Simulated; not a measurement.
# LuCu5, a composed functional: a self-consistent calculation at fixed positions

Program: an electronic-structure code (development build), plane waves with its own PAW datasets. The cell is strained, with displaced atoms. It was generated, and needn't be a real material.

## Input

Lengths are in Å, energies in eV and positions fractional. Keys for the starting density, mixing and convergence are left out.

```yaml
crystal:
  lattice:
    - [0.05785, 3.489164, 3.541791]
    - [3.479759, 0.036068, 3.563572]
    - [3.50737, 3.538556, 0.008458]
  atoms:
    - { symbol: Lu, position: [0.990681, 0.001191, 0.007072] }
    - { symbol: Cu, position: [0.64743, 0.629465, 0.584929], spin: 1.0 }
    - { symbol: Cu, position: [0.127636, 0.617918, 0.628679], spin: 1.0 }
    - { symbol: Cu, position: [0.605214, 0.62119, 0.133301], spin: 1.0 }
    - { symbol: Cu, position: [0.610953, 0.134066, 0.616899], spin: 1.0 }
    - { symbol: Cu, position: [0.24768, 0.239462, 0.27628], spin: 1.0 }
kpoints:
  mp_grid: { grid: [3, 3, 3], shift: [0, 0, 0] }
magnetization:
  spin_polarized: true
scf:
  occupations: { method: fermi_dirac }
hamiltonian:
  pseudopotentials: { kind: paw }
  xc: { preset: r2scan0, exx: 0.355 }
basis:
  ecutwfc: 500
```

## Result

The hybrid ran on the mesh above. Its free energy and density were then corrected to a 5×5×5 mesh, by adding the change that an r2SCAN run showed between the two meshes.

- Free energy: -47878.6259 eV per cell, -7979.7710 eV per atom (its zero depends on the PAW datasets)
- Valence electrons: 120
- k-points at the start of the run: 14
- Spin: collinear
- Total spin moment of the cell: about 2.0 μB

Electrons near each atom are the smooth valence density's integral over a sphere (radii in Å: Lu 1.40, Cu 1.40). The spheres may overlap, only waves up to 11 Å⁻¹ are summed, and the values aren't ionic charges. The spin moments are the program's own, from other spheres that don't overlap.

| Atom | Electrons | Spin moment, μB |
|---|---|---|
| Lu 1 | 22.71 | 0.19 |
| Cu 2 | 18.83 | 0.13 |
| Cu 3 | 18.83 | 0.14 |
| Cu 4 | 18.80 | 0.14 |
| Cu 5 | 18.83 | 0.12 |
| Cu 6 | 18.38 | 0.10 |

Long-wave Fourier components of the smooth valence density, as the integral over the cell of the density times exp(-iG·r), in electrons:

| h k l | d, Å | Re | Im |
|---|---|---|---|
| 1 1 1 | 4.084 | -0.70 | -7.81 |
| 0 0 1 | 4.071 | -9.48 | 1.94 |
| 0 1 0 | 4.027 | -3.36 | 5.52 |
| 1 0 0 | 3.994 | -3.90 | 6.62 |
| 1 1 0 | 3.548 | 1.77 | 0.08 |
| 1 0 1 | 3.495 | 6.49 | 2.81 |
| 0 1 1 | 3.464 | 7.28 | 0.95 |
| 0 1 -1 | 2.495 | 27.8 | 1.27 |
| 1 1 2 | 2.491 | 28.7 | -7.30 |
| 1 2 1 | 2.490 | 28.3 | 0.92 |
| 2 1 1 | 2.485 | 28.0 | 6.14 |
| 1 0 -1 | 2.468 | 27.2 | -3.07 |
| 1 -1 0 | 2.430 | 28.0 | -0.95 |
| 2 2 1 | 2.140 | 29.0 | -30.0 |

This state isn't known to be the ground state. The atoms' spin moments are those before the correction to the finer mesh.
